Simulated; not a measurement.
# VIr3, HSE06: a self-consistent calculation at fixed positions

Program: an electronic-structure code (development build), plane waves with its own PAW datasets. The cell is a known structure type with other elements put in, at an estimated volume. It was generated, and needn't be a real material.

## Input

Lengths are in Å, energies in eV and positions fractional. Keys for the starting density, mixing and convergence are left out.

```yaml
crystal:
  lattice:
    - [3.84033439, 0.0, 0.0]
    - [0.0, 3.84033439, 0.0]
    - [0.0, 0.0, 3.84033439]
  atoms:
    - { symbol: V, position: [0.0, 0.0, 0.0], spin: 2.0 }
    - { symbol: Ir, position: [0.0, 0.5, 0.5], spin: -1.0 }
    - { symbol: Ir, position: [0.5, 0.0, 0.5], spin: 1.0 }
    - { symbol: Ir, position: [0.5, 0.5, 0.0], spin: -1.0 }
kpoints:
  mp_grid: { grid: [5, 5, 5], shift: [0, 0, 0] }
magnetization:
  spin_polarized: true
scf:
  occupations: { method: gaussian, width: 0.0315 }
hamiltonian:
  pseudopotentials: { kind: paw }
  xc: hse06
basis:
  ecutwfc: 420
```

## Result

- Free energy: -38723.9429 eV per cell, -9680.9857 eV per atom (its zero depends on the PAW datasets)
- Energy extrapolated to zero smearing: -38723.9428 eV per cell
- Valence electrons: 64
- k-points at the start of the run: 18
- Spin: collinear
- Total spin moment of the cell: about 0.2 μB

Electrons near each atom are the smooth valence density's integral over a sphere (radii in Å: V 1.40, Ir 1.40). The spheres may overlap, only waves up to 11 Å⁻¹ are summed, and the values aren't ionic charges. The spin moments are the program's own, from other spheres that don't overlap.

| Atom | Electrons | Spin moment, μB |
|---|---|---|
| V 1 | 12.35 | 0.55 |
| Ir 2 | 16.21 | -0.10 |
| Ir 3 | 16.20 | -0.11 |
| Ir 4 | 16.21 | -0.10 |

Long-wave Fourier components of the smooth valence density, as its integral over the cell times exp(-iG·r), in electrons:

| h k l | d, Å | Re | Im |
|---|---|---|---|
| 0 0 1 | 3.840 | -2.47 | 0.00 |
| 0 1 0 | 3.840 | -2.47 | 0.00 |
| 1 0 0 | 3.840 | -2.47 | 0.00 |
| 0 1 1 | 2.716 | -1.31 | 0.00 |
| 0 1 -1 | 2.716 | -1.31 | 0.00 |
| 1 0 1 | 2.716 | -1.31 | 0.00 |
| 1 0 -1 | 2.716 | -1.31 | 0.00 |
| 1 1 0 | 2.716 | -1.31 | 0.00 |
| 1 -1 0 | 2.716 | -1.31 | 0.00 |
| 1 1 1 | 2.217 | 26.4 | 0.00 |
| 1 1 -1 | 2.217 | 26.4 | 0.00 |
| 1 -1 1 | 2.217 | 26.4 | 0.00 |
| 1 -1 -1 | 2.217 | 26.4 | 0.00 |
| 0 0 2 | 1.920 | 20.9 | 0.00 |

This state isn't known to be the ground state.
